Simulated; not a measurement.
# I3Yb3Bi6O12, PBE +U: a self-consistent calculation at fixed positions

Program: an electronic-structure code (development build), plane waves with its own PAW datasets. The cell is a slab in vacuum. It was generated, and needn't be a real material.

## Input

Lengths are in Å, energies in eV and positions fractional. Keys for the starting density, mixing and convergence are left out.

```yaml
crystal:
  lattice:
    - [9.46476, 0.0, 0.0]
    - [-0.126349, -3.791247, 0.0]
    - [0.0, 0.0, 26.60350587]
  atoms:
    - { symbol: I, position: [0.458125, 0.033357, 0.39669659] }
    - { symbol: I, position: [0.467014, 0.022389, 0.53589316] }
    - { symbol: I, position: [0.463124, 0.013091, 0.68049324] }
    - { symbol: Yb, position: [0.980862, 0.024252, 0.39503835], spin: 1.0 }
    - { symbol: Yb, position: [0.985759, 0.036931, 0.52974225], spin: 1.0 }
    - { symbol: Yb, position: [0.997128, 0.99986, 0.67585917], spin: 1.0 }
    - { symbol: Bi, position: [0.739421, 0.52084, 0.32897782] }
    - { symbol: Bi, position: [0.708029, 0.551991, 0.46941394] }
    - { symbol: Bi, position: [0.715668, 0.499727, 0.60940658] }
    - { symbol: Bi, position: [0.244084, 0.47694, 0.32369276] }
    - { symbol: Bi, position: [0.232887, 0.525242, 0.4671194] }
    - { symbol: Bi, position: [0.212154, 0.491274, 0.60000622] }
    - { symbol: O, position: [0.843878, 0.97223, 0.31950676] }
    - { symbol: O, position: [0.824777, 0.043934, 0.46730947] }
    - { symbol: O, position: [0.829793, 0.968639, 0.61535732] }
    - { symbol: O, position: [0.879472, 0.573702, 0.39573433] }
    - { symbol: O, position: [0.83131, 0.503017, 0.53823085] }
    - { symbol: O, position: [0.82897, 0.552166, 0.67959342] }
    - { symbol: O, position: [0.110527, 0.009181, 0.32455952] }
    - { symbol: O, position: [0.132769, 0.038785, 0.46858758] }
    - { symbol: O, position: [0.130104, 0.999308, 0.59683665] }
    - { symbol: O, position: [0.127106, 0.524175, 0.39136562] }
    - { symbol: O, position: [0.11519, 0.522342, 0.53293202] }
    - { symbol: O, position: [0.126704, 0.562124, 0.67489508] }
kpoints:
  mp_grid: { grid: [2, 5, 1], shift: [0.0, 0.5, 0.0] }
magnetization:
  spin_polarized: true
scf:
  occupations: { method: fermi_dirac, width: 0.0327 }
hamiltonian:
  pseudopotentials: { kind: paw }
  xc: pbe
  hubbard:
    sites: [{ species: Yb, l: f, u_eff: 4.68 }]
    projectors: all-electron-ortho-atomic
efield:
  axis: 3
  dipole_correction: true
basis:
  ecutwfc: 420
```

## Result

- Free energy: -145112.0887 eV per cell, -6046.3370 eV per atom (its zero depends on the PAW datasets)
- Energy extrapolated to zero smearing: -145112.0732 eV per cell
- Valence electrons: 285
- k-points at the start of the run: 6
- Spin: collinear

Electrons near each atom are the smooth valence density's integral over a sphere (radii in Å: I 1.40, Yb 1.40, Bi 1.40, O 0.95). The spheres may overlap, only waves up to 11 Å⁻¹ are summed, and the values aren't ionic charges. The spin moments are the program's own, from other spheres that don't overlap.

| Atom | Electrons | Spin moment, μB |
|---|---|---|
| I 1 | 15.12 | -0.02 |
| I 2 | 15.13 | 0.00 |
| I 3 | 15.00 | -0.27 |
| Yb 4 | 22.40 | 0.80 |
| Yb 5 | 22.23 | 0.85 |
| Yb 6 | 22.03 | 0.81 |
| Bi 7 | 12.91 | -0.02 |
| Bi 8 | 12.77 | 0.00 |
| Bi 9 | 12.90 | 0.00 |
| Bi 10 | 12.76 | 0.00 |
| Bi 11 | 13.03 | 0.00 |
| Bi 12 | 13.22 | 0.00 |
| O 13 | 5.69 | -0.01 |
| O 14 | 5.73 | 0.01 |
| O 15 | 5.71 | 0.06 |
| O 16 | 5.78 | 0.00 |
| O 17 | 5.71 | 0.01 |
| O 18 | 5.57 | 0.20 |
| O 19 | 5.61 | 0.00 |
| O 20 | 5.83 | 0.01 |
| O 21 | 5.85 | 0.01 |
| O 22 | 5.72 | 0.01 |
| O 23 | 5.89 | 0.01 |
| O 24 | 5.67 | 0.05 |

Long-wave Fourier components of the smooth valence density, as its integral over the cell times exp(-iG·r), in electrons:

| h k l | d, Å | Re | Im |
|---|---|---|---|
| 0 0 1 | 26.604 | -209 | 6.22 |
| 0 0 2 | 13.302 | 52.0 | -2.18 |
| 1 0 0 | 9.460 | 62.8 | -1.33 |
| 1 0 1 | 8.913 | -46.1 | 2.46 |
| 1 0 -1 | 8.913 | -46.2 | -0.21 |
| 0 0 3 | 8.868 | 50.1 | -7.73 |
| 1 0 2 | 7.709 | 11.1 | -1.33 |
| 1 0 -2 | 7.709 | 10.5 | -0.72 |
| 0 0 4 | 6.651 | -39.3 | 8.70 |
| 1 0 3 | 6.470 | 13.2 | -1.08 |
| 1 0 -3 | 6.470 | 14.1 | 4.13 |
| 1 0 4 | 5.441 | -12.6 | 1.62 |
| 1 0 -4 | 5.441 | -11.1 | -4.73 |
| 0 0 5 | 5.321 | -22.5 | 6.37 |

This state isn't known to be the ground state.
